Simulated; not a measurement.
# OsZnBa2O6, LDA +U: a self-consistent calculation at fixed positions

Program: an electronic-structure code (development build), plane waves with its own PAW datasets. The cell is a known structure type with other elements put in, at an estimated volume. It was generated, and needn't be a real material.

## Input

Lengths are in Å, energies in eV and positions fractional. Keys for the starting density, mixing and convergence are left out.

```yaml
crystal:
  lattice:
    - [0.0, 4.07542323, 4.07542323]
    - [4.07542323, 0.0, 4.07542323]
    - [4.07542323, 4.07542323, 0.0]
  atoms:
    - { symbol: Os, position: [0.0, 0.0, 0.0], spin: 2.0 }
    - { symbol: Zn, position: [0.5, 0.5, 0.5] }
    - { symbol: Ba, position: [0.25, 0.25, 0.25] }
    - { symbol: Ba, position: [0.75, 0.75, 0.75] }
    - { symbol: O, position: [0.760095686, 0.239904314, 0.239904314] }
    - { symbol: O, position: [0.239904314, 0.760095686, 0.760095686] }
    - { symbol: O, position: [0.239904314, 0.760095686, 0.239904314] }
    - { symbol: O, position: [0.760095686, 0.239904314, 0.760095686] }
    - { symbol: O, position: [0.239904314, 0.239904314, 0.760095686] }
    - { symbol: O, position: [0.760095686, 0.760095686, 0.239904314] }
kpoints:
  mp_grid: { grid: [4, 4, 4], shift: [0.0, 0.0, 0.0] }
magnetization:
  spin_polarized: true
scf:
  occupations: { method: fermi_dirac }
hamiltonian:
  pseudopotentials: { kind: paw }
  xc: lda
  hubbard:
    projectors: all-electron-ortho-atomic
    sites: [{ species: Os, l: d, u_eff: 3.98 }]
basis:
  ecutwfc: 420
```

## Result

- Free energy: -29256.2540 eV per cell, -2925.6254 eV per atom (its zero depends on the PAW datasets)
- Energy extrapolated to zero smearing: -29256.1914 eV per cell
- Valence electrons: 84
- k-points at the start of the run: 8
- Spin: collinear
- Total spin moment of the cell: about 2.0 μB

Electrons near each atom are the smooth valence density's integral over a sphere (radii in Å: Os 1.40, Zn 1.40, Ba 1.40, O 0.95). The spheres may overlap, only waves up to 11 Å⁻¹ are summed, and the values aren't ionic charges. The spin moments are the program's own, from other spheres that don't overlap.

| Atom | Electrons | Spin moment, μB |
|---|---|---|
| Os 1 | 15.52 | 0.95 |
| Zn 2 | 11.47 | 0.00 |
| Ba 3 | 7.40 | 0.01 |
| Ba 4 | 7.40 | 0.01 |
| O 5 | 5.65 | 0.06 |
| O 6 | 5.65 | 0.06 |
| O 7 | 5.65 | 0.06 |
| O 8 | 5.65 | 0.06 |
| O 9 | 5.65 | 0.06 |
| O 10 | 5.65 | 0.06 |

Eigenvalues of the Hubbard occupation matrices (spin up; spin down):

- Os 1 5d: 0.48 0.48 0.88 0.88 0.88; 0.44 0.44 0.44 0.45 0.45

Long-wave Fourier components of the smooth valence density, as its integral over the cell times exp(-iG·r), in electrons:

| h k l | d, Å | Re | Im |
|---|---|---|---|
| 0 0 1 | 4.706 | 4.15 | 0.00 |
| 0 1 0 | 4.706 | 4.15 | 0.00 |
| 1 0 0 | 4.706 | 4.15 | 0.00 |
| 1 1 1 | 4.706 | 4.15 | 0.00 |
| 0 1 1 | 4.075 | 20.5 | 0.00 |
| 1 0 1 | 4.075 | 20.5 | 0.00 |
| 1 1 0 | 4.075 | 20.5 | 0.00 |
| 0 1 -1 | 2.882 | 14.4 | 0.00 |
| 1 0 -1 | 2.882 | 14.4 | 0.00 |
| 1 1 2 | 2.882 | 14.4 | 0.00 |
| 1 2 1 | 2.882 | 14.4 | 0.00 |
| 1 -1 0 | 2.882 | 14.4 | 0.00 |
| 2 1 1 | 2.882 | 14.4 | 0.00 |
| 0 1 2 | 2.458 | -0.94 | 0.00 |

This state isn't known to be the ground state.
